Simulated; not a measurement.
# Mg2Pd4Tb4, PBE: a self-consistent calculation at fixed positions

Program: an electronic-structure code (development build), plane waves with its own PAW datasets. The cell matches entry 1536959 of the Crystallography Open Database, at 0.996 times its volume per atom.

## Input

Lengths are in Å, energies in eV and positions fractional. Keys for the starting density, mixing and convergence are left out.

```yaml
crystal:
  lattice:
    - [7.616309, 0.0, 0.0]
    - [0.0, 7.616309, 0.0]
    - [0.0, 0.0, 3.800863]
  atoms:
    - { symbol: Mg, position: [0.0, 0.0, 0.0] }
    - { symbol: Mg, position: [0.5, 0.5, 0.0] }
    - { symbol: Pd, position: [0.36806, 0.86806, 0.0] }
    - { symbol: Pd, position: [0.13194, 0.36806, 0.0] }
    - { symbol: Pd, position: [0.63194, 0.13194, 0.0] }
    - { symbol: Pd, position: [0.86806, 0.63194, 0.0] }
    - { symbol: Tb, position: [0.16867, 0.66867, 0.5] }
    - { symbol: Tb, position: [0.33133, 0.16867, 0.5] }
    - { symbol: Tb, position: [0.83133, 0.33133, 0.5] }
    - { symbol: Tb, position: [0.66867, 0.83133, 0.5] }
kpoints:
  mp_grid: { grid: [3, 3, 5], shift: [0.5, 0.5, 0.5] }
magnetization:
  spin_polarized: false
scf:
  occupations: { method: fermi_dirac }
  lower_state_search: "off"
hamiltonian:
  pseudopotentials: { kind: paw }
  xc: pbe
basis:
  ecutwfc: 420
```

## Result

- Free energy: -71500.8919 eV per cell, -7150.0892 eV per atom (its zero depends on the PAW datasets)
- Energy extrapolated to zero smearing: -71499.2069 eV per cell
- Valence electrons: 168
- k-points at the start of the run: 9
- Spin: not polarised

Electrons near each atom are the smooth valence density's integral over a sphere (radii in Å: Mg 1.40, Pd 1.40, Tb 1.40). The spheres may overlap, only waves up to 11 Å⁻¹ are summed, and the values aren't ionic charges.

| Atom | Electrons |
|---|---|
| Mg 1 | 8.92 |
| Mg 2 | 8.92 |
| Pd 3 | 17.37 |
| Pd 4 | 17.37 |
| Pd 5 | 17.37 |
| Pd 6 | 17.37 |
| Tb 7 | 16.92 |
| Tb 8 | 16.92 |
| Tb 9 | 16.92 |
| Tb 10 | 16.92 |

Long-wave Fourier components of the smooth valence density, as its integral over the cell times exp(-iG·r), in electrons:

| h k l | d, Å | Re | Im |
|---|---|---|---|
| 1 1 0 | 5.386 | -26.3 | 0.00 |
| 1 -1 0 | 5.386 | -26.3 | 0.00 |
| 0 2 0 | 3.808 | -17.6 | 0.00 |
| 2 0 0 | 3.808 | -17.6 | 0.00 |
| 0 0 1 | 3.801 | 16.0 | 0.00 |
| 1 2 0 | 3.406 | -0.34 | 0.00 |
| 1 -2 0 | 3.406 | 0.34 | 0.00 |
| 2 1 0 | 3.406 | 0.34 | 0.00 |
| 2 -1 0 | 3.406 | -0.34 | 0.00 |
| 1 1 1 | 3.105 | 4.02 | 0.00 |
| 1 1 -1 | 3.105 | 4.02 | 0.00 |
| 1 -1 1 | 3.105 | 4.02 | 0.00 |
| 1 -1 -1 | 3.105 | 4.02 | 0.00 |
| 2 2 0 | 2.693 | 25.4 | 0.00 |

This state isn't known to be the ground state.
